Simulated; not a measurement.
# I8Ce2Nd2, BLYP: a self-consistent calculation at fixed positions

Program: an electronic-structure code (development build), plane waves with its own PAW datasets. The cell is a known structure type with other elements put in, then strained and with its atoms displaced. It was generated, and needn't be a real material.

## Input

Lengths are in Å, energies in eV and positions fractional. Keys for the starting density, mixing and convergence are left out.

```yaml
crystal:
  lattice:
    - [-1.606424, -0.058391, 8.076534]
    - [7.314042, 0.086496, 0.030348]
    - [2.940322, 6.949874, 4.019264]
  atoms:
    - { symbol: I, position: [0.83273, 0.712421, 0.624301] }
    - { symbol: I, position: [0.552153, 0.143179, 0.656058] }
    - { symbol: I, position: [0.206947, 0.304088, 0.341876] }
    - { symbol: I, position: [0.415494, 0.870457, 0.32999] }
    - { symbol: I, position: [0.755703, 0.513693, 0.125972] }
    - { symbol: I, position: [0.110829, 0.859353, 0.134695] }
    - { symbol: I, position: [0.284234, 0.528634, 0.844555] }
    - { symbol: I, position: [0.885884, 0.13487, 0.867307] }
    - { symbol: Ce, position: [0.493804, 0.707538, 0.019944] }
    - { symbol: Ce, position: [0.51502, 0.238241, 0.021412] }
    - { symbol: Nd, position: [0.124259, 0.876729, 0.707467] }
    - { symbol: Nd, position: [0.85729, 0.096246, 0.2723] }
kpoints:
  mp_grid: { grid: [3, 3, 3], shift: [0.5, 0.0, 0.5] }
magnetization:
  spin_polarized: false
scf:
  occupations: { method: fermi_dirac }
  lower_state_search: "off"
hamiltonian:
  pseudopotentials: { kind: paw }
  xc: blyp
basis:
  ecutwfc: 420
```

## Result

- Free energy: -88146.2493 eV per cell, -7345.5208 eV per atom (its zero depends on the PAW datasets)
- Energy extrapolated to zero smearing: -88145.4061 eV per cell
- Valence electrons: 188
- k-points at the start of the run: 14
- Spin: not polarised

Electrons near each atom are the smooth valence density's integral over a sphere (radii in Å: I 1.40, Ce 1.40, Nd 1.40). The spheres may overlap, only waves up to 11 Å⁻¹ are summed, and the values aren't ionic charges.

| Atom | Electrons |
|---|---|
| I 1 | 15.23 |
| I 2 | 15.17 |
| I 3 | 15.25 |
| I 4 | 15.31 |
| I 5 | 15.24 |
| I 6 | 15.21 |
| I 7 | 15.21 |
| I 8 | 15.20 |
| Ce 9 | 9.48 |
| Ce 10 | 9.53 |
| Nd 11 | 11.60 |
| Nd 12 | 11.55 |

Long-wave Fourier components of the smooth valence density, as its integral over the cell times exp(-iG·r), in electrons:

| h k l | d, Å | Re | Im |
|---|---|---|---|
| 1 0 0 | 7.014 | 0.69 | -2.24 |
| 1 0 1 | 6.953 | -8.64 | 5.08 |
| 0 0 1 | 6.934 | 19.2 | -3.88 |
| 0 1 1 | 6.433 | -17.3 | -2.46 |
| 0 1 0 | 6.319 | 16.5 | 5.06 |
| 1 -1 0 | 5.962 | -1.05 | -5.68 |
| 1 1 1 | 4.921 | 1.09 | 0.40 |
| 1 -1 -1 | 4.579 | 0.19 | 4.83 |
| 1 -1 1 | 4.465 | 0.94 | 2.97 |
| 2 0 1 | 4.041 | 0.88 | 5.63 |
| 1 1 2 | 4.030 | -5.72 | 0.75 |
| 1 0 -1 | 4.030 | 7.81 | 2.02 |
| 1 1 0 | 3.996 | 16.0 | 6.66 |
| 1 0 2 | 3.996 | 17.6 | 8.04 |

This state isn't known to be the ground state.
